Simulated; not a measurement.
# H2, a composed functional: a self-consistent calculation at fixed positions

Program: an electronic-structure code (development build), plane waves with its own PAW datasets. The cell is a crystal's, with a point defect. It was generated, and needn't be a real material.

## Input

Lengths are in Å, energies in eV and positions fractional. Keys for the starting density, mixing and convergence are left out.

```yaml
crystal:
  lattice:
    - [0.014604, 2.622836, 2.582574]
    - [2.631903, 0.009755, 2.587423]
    - [2.638329, 2.63411, 0.00333]
  atoms:
    - { symbol: H, position: [0.237629, 0.270205, 0.233293] }
    - { symbol: H, position: [0.689547, 0.804038, 0.675291] }
kpoints:
  mp_grid: { grid: [6, 6, 6], shift: [0.0, 0.5, 0.0] }
magnetization:
  spin_polarized: false
scf:
  occupations: { method: fermi_dirac }
  lower_state_search: "off"
hamiltonian:
  pseudopotentials: { kind: paw }
  xc: { exchange: { rpbe: 0.77, b88: 0.23 }, correlation: pbesol }
basis:
  ecutwfc: 420
```

## Result

- Free energy: -27.3399 eV per cell, -13.6700 eV per atom (its zero depends on the PAW datasets)
- Energy extrapolated to zero smearing: -27.3312 eV per cell
- Valence electrons: 2
- k-points at the start of the run: 108
- Spin: not polarised

Electrons near each atom are the smooth valence density's integral over a sphere (radii in Å: H 0.66). The spheres may overlap, only waves up to 11 Å⁻¹ are summed, and the values aren't ionic charges.

| Atom | Electrons |
|---|---|
| H 1 | 0.39 |
| H 2 | 0.39 |

Long-wave Fourier components of the smooth valence density, as its integral over the cell times exp(-iG·r), in electrons:

| h k l | d, Å | Re | Im |
|---|---|---|---|
| 1 1 1 | 3.026 | 0.28 | 0.08 |
| 0 0 1 | 3.021 | -0.23 | -0.07 |
| 0 1 0 | 3.011 | 0.14 | -0.03 |
| 1 0 0 | 3.004 | -0.20 | -0.05 |
| 0 1 1 | 2.628 | -0.89 | -0.05 |
| 1 0 1 | 2.623 | -0.70 | -0.40 |
| 1 1 0 | 2.583 | -0.86 | 0.00 |
| 1 1 2 | 1.864 | 0.38 | 0.24 |
| 1 -1 0 | 1.849 | 0.42 | 0.21 |
| 1 2 1 | 1.845 | 0.50 | 0.02 |
| 0 1 -1 | 1.841 | 0.40 | -0.23 |
| 2 1 1 | 1.840 | 0.39 | 0.22 |
| 1 0 -1 | 1.839 | 0.50 | -0.03 |
| 1 2 2 | 1.587 | -0.12 | -0.04 |

This state isn't known to be the ground state.
